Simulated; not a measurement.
# K2La2Ti2O8, a composed functional: a self-consistent calculation at fixed positions

Program: an electronic-structure code (development build), plane waves with its own PAW datasets. The cell is a slab in vacuum. It was generated, and needn't be a real material.

## Input

Lengths are in Å, energies in eV and positions fractional. Keys for the starting density, mixing and convergence are left out.

```yaml
crystal:
  lattice:
    - [3.712701, 0.0, 0.0]
    - [-0.52274, -13.678296, 0.0]
    - [0.0, 0.0, 19.14261925]
  atoms:
    - { symbol: K, position: [0.295812, 0.595464, 0.45008913] }
    - { symbol: K, position: [0.736265, 0.402711, 0.55018199] }
    - { symbol: La, position: [0.302709, 0.898422, 0.44403537] }
    - { symbol: La, position: [0.75021, 0.095132, 0.54804348] }
    - { symbol: Ti, position: [0.747543, 0.743553, 0.55518254] }
    - { symbol: Ti, position: [0.26277, 0.253452, 0.45014047] }
    - { symbol: O, position: [0.762916, 0.771596, 0.44875036] }
    - { symbol: O, position: [0.268737, 0.767531, 0.54637824] }
    - { symbol: O, position: [0.251536, 0.227679, 0.54575497] }
    - { symbol: O, position: [0.784397, 0.231717, 0.44454714] }
    - { symbol: O, position: [0.259316, 0.388508, 0.4495132] }
    - { symbol: O, position: [0.796723, 0.599928, 0.551982] }
    - { symbol: O, position: [0.248117, 0.062378, 0.44605035] }
    - { symbol: O, position: [0.790559, 0.932059, 0.55596463] }
kpoints:
  mp_grid: { grid: [5, 2, 1], shift: [0.5, 0.5, 0.0] }
magnetization:
  spin_polarized: false
scf:
  occupations: { method: fermi_dirac }
  lower_state_search: "off"
hamiltonian:
  pseudopotentials: { kind: paw }
  xc: { exchange: { rpbe: 0.31, b88: 0.69 }, correlation: pbesol }
efield:
  axis: 3
  dipole_correction: true
  amplitude: 0.265
basis:
  ecutwfc: 420
```

## Result

- Free energy: -25245.0641 eV per cell, -1803.2189 eV per atom (its zero depends on the PAW datasets)
- Energy extrapolated to zero smearing: -25245.0639 eV per cell
- Valence electrons: 112
- k-points at the start of the run: 5
- Spin: not polarised

Electrons near each atom are the smooth valence density's integral over a sphere (radii in Å: K 1.40, La 1.40, Ti 1.40, O 0.95). The spheres may overlap, only waves up to 11 Å⁻¹ are summed, and the values aren't ionic charges.

| Atom | Electrons |
|---|---|
| K 1 | 7.86 |
| K 2 | 7.86 |
| La 3 | 8.24 |
| La 4 | 8.23 |
| Ti 5 | 11.46 |
| Ti 6 | 12.11 |
| O 7 | 5.59 |
| O 8 | 5.74 |
| O 9 | 5.66 |
| O 10 | 5.75 |
| O 11 | 5.60 |
| O 12 | 5.53 |
| O 13 | 5.57 |
| O 14 | 5.56 |

Long-wave Fourier components of the smooth valence density, as its integral over the cell times exp(-iG·r), in electrons:

| h k l | d, Å | Re | Im |
|---|---|---|---|
| 0 0 1 | 19.143 | -105 | -0.61 |
| 0 1 0 | 13.678 | 6.27 | 0.04 |
| 0 1 1 | 11.129 | -10.6 | -0.39 |
| 0 1 -1 | 11.129 | -0.64 | 0.66 |
| 0 0 2 | 9.571 | 84.8 | 0.98 |
| 0 1 2 | 7.842 | 13.3 | 0.27 |
| 0 1 -2 | 7.842 | -5.34 | -1.46 |
| 0 2 0 | 6.839 | -21.5 | 0.31 |
| 0 2 1 | 6.440 | 22.2 | 0.34 |
| 0 2 -1 | 6.440 | 18.5 | -0.68 |
| 0 0 3 | 6.381 | -56.2 | -0.96 |
| 0 1 3 | 5.783 | -14.1 | 0.25 |
| 0 1 -3 | 5.783 | 10.6 | 2.08 |
| 0 2 2 | 5.565 | -20.2 | -1.08 |

This state isn't known to be the ground state.
